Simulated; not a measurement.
# La4Se4, r2SCAN: a self-consistent calculation at fixed positions

Program: an electronic-structure code (development build), plane waves with its own PAW datasets. The cell is strained, with displaced atoms. It was generated, and needn't be a real material.

## Input

Lengths are in Å, energies in eV and positions fractional. Keys for the starting density, mixing and convergence are left out.

```yaml
crystal:
  lattice:
    - [-6.08576, -0.066573, 0.013138]
    - [-0.013138, -0.001175, 6.051351]
    - [-2.982876, 6.043588, 3.03107]
  atoms:
    - { symbol: La, position: [0.993544, 0.019422, 0.991988] }
    - { symbol: La, position: [0.493361, 0.520845, 0.977318] }
    - { symbol: La, position: [0.265696, 0.76823, 0.494618] }
    - { symbol: La, position: [0.7686, 0.228152, 0.504911] }
    - { symbol: Se, position: [0.239748, 0.241401, 0.488901] }
    - { symbol: Se, position: [0.771446, 0.741119, 0.50464] }
    - { symbol: Se, position: [0.966428, 0.499225, 0.016819] }
    - { symbol: Se, position: [0.473456, 0.9907, 0.02171] }
kpoints:
  mp_grid: { grid: [4, 4, 3], shift: [0.0, 0.5, 0.0] }
magnetization:
  spin_polarized: false
scf:
  occupations: { method: gaussian, width: 0.0397 }
  lower_state_search: "off"
hamiltonian:
  pseudopotentials: { kind: paw }
  xc: r2scan
basis:
  ecutwfc: 500
```

## Result

- Free energy: -46988.6651 eV per cell, -5873.5831 eV per atom (its zero depends on the PAW datasets)
- Energy extrapolated to zero smearing: -46988.6635 eV per cell
- Valence electrons: 108
- k-points at the start of the run: 24
- Spin: not polarised

Electrons near each atom are the smooth valence density's integral over a sphere (radii in Å: La 1.40, Se 1.40). The spheres may overlap, only waves up to 11 Å⁻¹ are summed, and the values aren't ionic charges.

| Atom | Electrons |
|---|---|
| La 1 | 8.21 |
| La 2 | 8.22 |
| La 3 | 8.24 |
| La 4 | 8.23 |
| Se 5 | 15.23 |
| Se 6 | 15.24 |
| Se 7 | 15.21 |
| Se 8 | 15.23 |

Long-wave Fourier components of the smooth valence density, as the integral over the cell of the density times exp(-iG·r), in electrons:

| h k l | d, Å | Re | Im |
|---|---|---|---|
| 0 0 1 | 6.076 | -0.27 | -2.50 |
| 1 0 0 | 5.489 | 2.84 | 0.49 |
| 0 1 0 | 5.418 | 1.92 | 0.85 |
| 0 1 1 | 5.416 | -2.83 | -0.44 |
| 1 0 1 | 5.394 | -4.81 | 0.46 |
| 1 1 1 | 4.300 | -0.10 | -0.22 |
| 1 -1 0 | 4.281 | 0.13 | -2.83 |
| 1 1 0 | 3.536 | -27.3 | -7.64 |
| 1 -1 -1 | 3.525 | -26.9 | -4.48 |
| 1 1 2 | 3.484 | -27.5 | -0.77 |
| 1 -1 1 | 3.475 | -28.0 | 2.25 |
| 1 0 -1 | 3.406 | -1.01 | 0.67 |
| 0 1 -1 | 3.367 | -0.40 | 1.49 |
| 0 1 2 | 3.366 | 2.92 | -0.72 |

This state isn't known to be the ground state.
